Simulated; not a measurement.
# Cs2CuClO2, B3LYP: a self-consistent calculation at fixed positions

Program: an electronic-structure code (development build), plane waves with its own PAW datasets. The cell is a known structure type with other elements put in, at an estimated volume. It was generated, and needn't be a real material.

## Input

Lengths are in Å, energies in eV and positions fractional. Keys for the starting density, mixing and convergence are left out.

```yaml
crystal:
  lattice:
    - [2.238303, 3.876852, 0.0]
    - [-2.238303, 3.876852, 0.0]
    - [0.0, -2.584568, 9.998169]
  atoms:
    - { symbol: Cs, position: [0.255, 0.255, 0.765] }
    - { symbol: Cs, position: [0.745, 0.745, 0.235] }
    - { symbol: Cu, position: [0.5, 0.5, 0.5], spin: 1.0 }
    - { symbol: Cl, position: [0.0, 0.0, 0.0] }
    - { symbol: O, position: [0.437, 0.437, 0.311] }
    - { symbol: O, position: [0.563, 0.563, 0.689] }
kpoints:
  mp_grid: { grid: [5, 5, 2], shift: [0, 0, 0] }
magnetization:
  spin_polarized: true
scf:
  occupations: { method: fermi_dirac }
hamiltonian:
  pseudopotentials: { kind: paw }
  xc: b3lyp
basis:
  ecutwfc: 420
```

## Result

- Free energy: -20229.4372 eV per cell, -3371.5729 eV per atom (its zero depends on the PAW datasets)
- Energy extrapolated to zero smearing: -20229.4369 eV per cell
- Valence electrons: 56
- k-points at the start of the run: 18
- Spin: collinear
- Total spin moment of the cell: about 2.0 μB

Electrons near each atom are the smooth valence density's integral over a sphere (radii in Å: Cs 1.40, Cu 1.40, Cl 1.28, O 0.95). The spheres may overlap, only waves up to 11 Å⁻¹ are summed, and the values aren't ionic charges. The spin moments are the program's own, from other spheres that don't overlap.

| Atom | Electrons | Spin moment, μB |
|---|---|---|
| Cs 1 | 6.73 | 0.05 |
| Cs 2 | 6.73 | 0.05 |
| Cu 3 | 18.71 | 0.28 |
| Cl 4 | 6.20 | 0.04 |
| O 5 | 5.46 | 0.69 |
| O 6 | 5.46 | 0.69 |

Long-wave Fourier components of the smooth valence density, as its integral over the cell times exp(-iG·r), in electrons:

| h k l | d, Å | Re | Im |
|---|---|---|---|
| 0 0 1 | 9.998 | -14.4 | 0.00 |
| 0 0 2 | 4.999 | 3.25 | 0.00 |
| 0 1 0 | 3.845 | -20.8 | -0.06 |
| 1 0 0 | 3.845 | -20.8 | 0.06 |
| 1 1 -1 | 3.845 | -20.8 | 0.00 |
| 0 1 -1 | 3.753 | 18.8 | -0.04 |
| 1 1 0 | 3.753 | 18.8 | 0.00 |
| 1 0 -1 | 3.753 | 18.8 | 0.04 |
| 0 1 1 | 3.444 | 27.2 | 0.09 |
| 1 0 1 | 3.444 | 27.2 | -0.09 |
| 1 1 -2 | 3.444 | 27.2 | 0.00 |
| 0 0 3 | 3.333 | -4.32 | 0.00 |
| 1 1 1 | 3.256 | -8.35 | 0.00 |
| 0 1 -2 | 3.256 | -8.35 | 0.11 |

This state isn't known to be the ground state.
